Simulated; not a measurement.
# O4Cl2Zn2Bi2, a composed functional: a self-consistent calculation at fixed positions

Program: an electronic-structure code (development build), plane waves with its own PAW datasets. The cell is a known structure type with other elements put in, then strained and with its atoms displaced. It was generated, and needn't be a real material.

## Input

Lengths are in Å, energies in eV and positions fractional. Keys for the starting density, mixing and convergence are left out.

```yaml
crystal:
  lattice:
    - [7.501897, -0.00324, -0.001345]
    - [-0.001768, 4.083385, -0.000407]
    - [-1.198402, -6.6e-05, 5.863819]
  atoms:
    - { symbol: O, position: [0.864121, 0.296907, 0.535526] }
    - { symbol: O, position: [0.128741, 0.7232, 0.472488] }
    - { symbol: O, position: [0.405454, 0.253402, 0.56597] }
    - { symbol: O, position: [0.593268, 0.708876, 0.436493] }
    - { symbol: Cl, position: [0.833368, 0.772754, 0.023889] }
    - { symbol: Cl, position: [0.175333, 0.309023, 0.96351] }
    - { symbol: Zn, position: [0.915569, 0.707944, 0.695498] }
    - { symbol: Zn, position: [0.097161, 0.240412, 0.333498] }
    - { symbol: Bi, position: [0.596036, 0.293186, 0.303061] }
    - { symbol: Bi, position: [0.4184, 0.726938, 0.703019] }
kpoints:
  mp_grid: { grid: [2, 3, 2], shift: [0, 0, 0] }
magnetization:
  spin_polarized: false
scf:
  occupations: { method: fermi_dirac }
hamiltonian:
  pseudopotentials: { kind: paw }
  xc: { exchange: pbe, correlation: pbe, exx: { coeff: 0.446 } }
basis:
  ecutwfc: 420
```

## Result

The hybrid ran on the mesh above. Its free energy and density were then corrected to a 3×5×3 mesh, by adding the change that a PBE run showed between the two meshes.

- Free energy: -35864.8852 eV per cell, -3586.4885 eV per atom (its zero depends on the PAW datasets)
- Valence electrons: 92
- k-points at the start of the run: 8
- Spin: not polarised

Electrons near each atom are the smooth valence density's integral over a sphere (radii in Å: O 0.95, Cl 1.28, Zn 1.40, Bi 1.40). The spheres may overlap, only waves up to 11 Å⁻¹ are summed, and the values aren't ionic charges.

| Atom | Electrons |
|---|---|
| O 1 | 5.67 |
| O 2 | 5.61 |
| O 3 | 5.75 |
| O 4 | 5.86 |
| Cl 5 | 6.30 |
| Cl 6 | 6.26 |
| Zn 7 | 11.25 |
| Zn 8 | 10.87 |
| Bi 9 | 12.96 |
| Bi 10 | 12.68 |

Long-wave Fourier components of the smooth valence density, as its integral over the cell times exp(-iG·r), in electrons:

| h k l | d, Å | Re | Im |
|---|---|---|---|
| 1 0 0 | 7.350 | 0.76 | 0.22 |
| 0 0 1 | 5.864 | -26.4 | 1.78 |
| 1 0 -1 | 5.110 | 0.90 | -0.18 |
| 1 0 1 | 4.192 | 7.51 | 1.21 |
| 0 1 0 | 4.083 | -11.0 | 0.19 |
| 2 0 0 | 3.675 | 13.9 | -1.10 |
| 1 -1 0 | 3.571 | 6.49 | -1.65 |
| 1 1 0 | 3.568 | -5.11 | -1.19 |
| 2 0 -1 | 3.439 | 21.7 | -0.03 |
| 0 1 -1 | 3.351 | 28.9 | 3.82 |
| 0 1 1 | 3.351 | -20.5 | 0.21 |
| 1 -1 -1 | 3.191 | 6.70 | 5.70 |
| 1 1 -1 | 3.189 | -5.45 | 8.35 |
| 1 0 -2 | 2.933 | 1.98 | -2.26 |

This state isn't known to be the ground state.
